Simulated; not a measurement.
# Ga2Ru6Y6, PBE: a self-consistent calculation at fixed positions

Program: an electronic-structure code (development build), plane waves with its own PAW datasets. The cell is a known structure type with other elements put in, at an estimated volume. It was generated, and needn't be a real material.

## Input

Lengths are in Å, energies in eV and positions fractional. Keys for the starting density, mixing and convergence are left out.

```yaml
crystal:
  lattice:
    - [4.212023, 0.0, 0.0]
    - [2.106012, -5.195651, 0.0]
    - [0.0, 0.0, -13.371992]
  atoms:
    - { symbol: Ga, position: [0.0, 0.0, 0.0] }
    - { symbol: Ga, position: [0.0, 0.0, 0.5] }
    - { symbol: Ru, position: [0.6912, 0.6176, 0.75] }
    - { symbol: Ru, position: [0.3088, 0.3824, 0.25] }
    - { symbol: "Y", position: [0.0017, 0.9966, 0.75] }
    - { symbol: "Y", position: [0.9983, 0.0034, 0.25] }
    - { symbol: Ru, position: [0.5714, 0.8572, 0.9114] }
    - { symbol: Ru, position: [0.4286, 0.1428, 0.4114] }
    - { symbol: Ru, position: [0.4286, 0.1428, 0.0886] }
    - { symbol: Ru, position: [0.5714, 0.8572, 0.5886] }
    - { symbol: "Y", position: [0.289, 0.422, 0.8959] }
    - { symbol: "Y", position: [0.711, 0.578, 0.3959] }
    - { symbol: "Y", position: [0.711, 0.578, 0.1041] }
    - { symbol: "Y", position: [0.289, 0.422, 0.6041] }
kpoints:
  mp_grid: { grid: [5, 4, 2], shift: [0.5, 0.5, 0.0] }
magnetization:
  spin_polarized: false
scf:
  occupations: { method: fermi_dirac }
  lower_state_search: "off"
hamiltonian:
  pseudopotentials: { kind: paw }
  xc: pbe
basis:
  ecutwfc: 420
```

## Result

- Free energy: -65935.9550 eV per cell, -4709.7111 eV per atom (its zero depends on the PAW datasets)
- Energy extrapolated to zero smearing: -65935.7545 eV per cell
- Valence electrons: 188
- k-points at the start of the run: 20
- Spin: not polarised

Electrons near each atom are the smooth valence density's integral over a sphere (radii in Å: Ga 1.40, Ru 1.40, Y 1.40). The spheres may overlap, only waves up to 11 Å⁻¹ are summed, and the values aren't ionic charges.

| Atom | Electrons |
|---|---|
| Ga 1 | 12.35 |
| Ga 2 | 12.35 |
| Ru 3 | 15.26 |
| Ru 4 | 15.26 |
| Y 5 | 8.94 |
| Y 6 | 8.94 |
| Ru 7 | 15.31 |
| Ru 8 | 15.31 |
| Ru 9 | 15.31 |
| Ru 10 | 15.31 |
| Y 11 | 8.90 |
| Y 12 | 8.90 |
| Y 13 | 8.90 |
| Y 14 | 8.90 |

Long-wave Fourier components of the smooth valence density, as its integral over the cell times exp(-iG·r), in electrons:

| h k l | d, Å | Re | Im |
|---|---|---|---|
| 0 0 2 | 6.686 | 11.6 | 0.00 |
| 0 1 0 | 5.196 | 23.7 | 0.00 |
| 0 1 1 | 4.843 | -30.6 | 0.00 |
| 0 1 -1 | 4.843 | 30.6 | 0.00 |
| 0 1 2 | 4.103 | 31.8 | 0.00 |
| 0 1 -2 | 4.103 | 31.8 | 0.00 |
| 1 0 0 | 3.904 | -23.4 | 0.00 |
| 1 1 0 | 3.904 | -23.4 | 0.00 |
| 1 0 1 | 3.747 | -16.3 | 0.00 |
| 1 0 -1 | 3.747 | 16.3 | 0.00 |
| 1 1 1 | 3.747 | 16.3 | 0.00 |
| 1 1 -1 | 3.747 | -16.3 | 0.00 |
| 0 1 3 | 3.383 | -8.33 | 0.00 |
| 0 1 -3 | 3.383 | 8.33 | 0.00 |

This state isn't known to be the ground state.
